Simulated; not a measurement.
# Y2Cl4, PBE: a self-consistent calculation at fixed positions

Program: an electronic-structure code (development build), plane waves with its own PAW datasets. The cell is a known structure type with other elements put in, at an estimated volume. It was generated, and needn't be a real material.

## Input

Lengths are in Å, energies in eV and positions fractional. Keys for the starting density, mixing and convergence are left out.

```yaml
crystal:
  lattice:
    - [6.300741, 0.0, 0.0]
    - [0.0, 6.492591, 0.0]
    - [0.0, 0.0, 4.240884]
  atoms:
    - { symbol: "Y", position: [0.0, 0.0, 0.0] }
    - { symbol: "Y", position: [0.5, 0.5, 0.5] }
    - { symbol: Cl, position: [0.275, 0.325, 0.0] }
    - { symbol: Cl, position: [0.725, 0.675, 0.0] }
    - { symbol: Cl, position: [0.775, 0.175, 0.5] }
    - { symbol: Cl, position: [0.225, 0.825, 0.5] }
kpoints:
  mp_grid: { grid: [3, 3, 4], shift: [0.5, 0.0, 0.0] }
magnetization:
  spin_polarized: false
scf:
  occupations: { method: fermi_dirac }
  lower_state_search: "off"
hamiltonian:
  pseudopotentials: { kind: paw }
  xc: pbe
basis:
  ecutwfc: 420
```

## Result

- Free energy: -12026.1884 eV per cell, -2004.3647 eV per atom (its zero depends on the PAW datasets)
- Energy extrapolated to zero smearing: -12026.0925 eV per cell
- Valence electrons: 50
- k-points at the start of the run: 12
- Spin: not polarised

Electrons near each atom are the smooth valence density's integral over a sphere (radii in Å: Y 1.40, Cl 1.28). The spheres may overlap, only waves up to 11 Å⁻¹ are summed, and the values aren't ionic charges.

| Atom | Electrons |
|---|---|
| Y 1 | 8.86 |
| Y 2 | 8.86 |
| Cl 3 | 6.26 |
| Cl 4 | 6.26 |
| Cl 5 | 6.26 |
| Cl 6 | 6.26 |

Long-wave Fourier components of the smooth valence density, as its integral over the cell times exp(-iG·r), in electrons:

| h k l | d, Å | Re | Im |
|---|---|---|---|
| 1 1 0 | 4.522 | 16.3 | 0.00 |
| 1 -1 0 | 4.522 | 16.3 | 0.00 |
| 0 1 1 | 3.551 | 4.61 | 0.00 |
| 0 1 -1 | 3.551 | 4.61 | 0.00 |
| 1 0 1 | 3.518 | 9.64 | 0.00 |
| 1 0 -1 | 3.518 | 9.64 | 0.00 |
| 0 2 0 | 3.246 | 2.32 | 0.00 |
| 2 0 0 | 3.150 | -3.18 | 0.00 |
| 1 1 1 | 3.093 | -12.9 | 0.00 |
| 1 1 -1 | 3.093 | -12.9 | 0.00 |
| 1 -1 1 | 3.093 | 12.9 | 0.00 |
| 1 -1 -1 | 3.093 | 12.9 | 0.00 |
| 1 2 0 | 2.886 | 10.7 | 0.00 |
| 1 -2 0 | 2.886 | -10.7 | 0.00 |

This state isn't known to be the ground state.
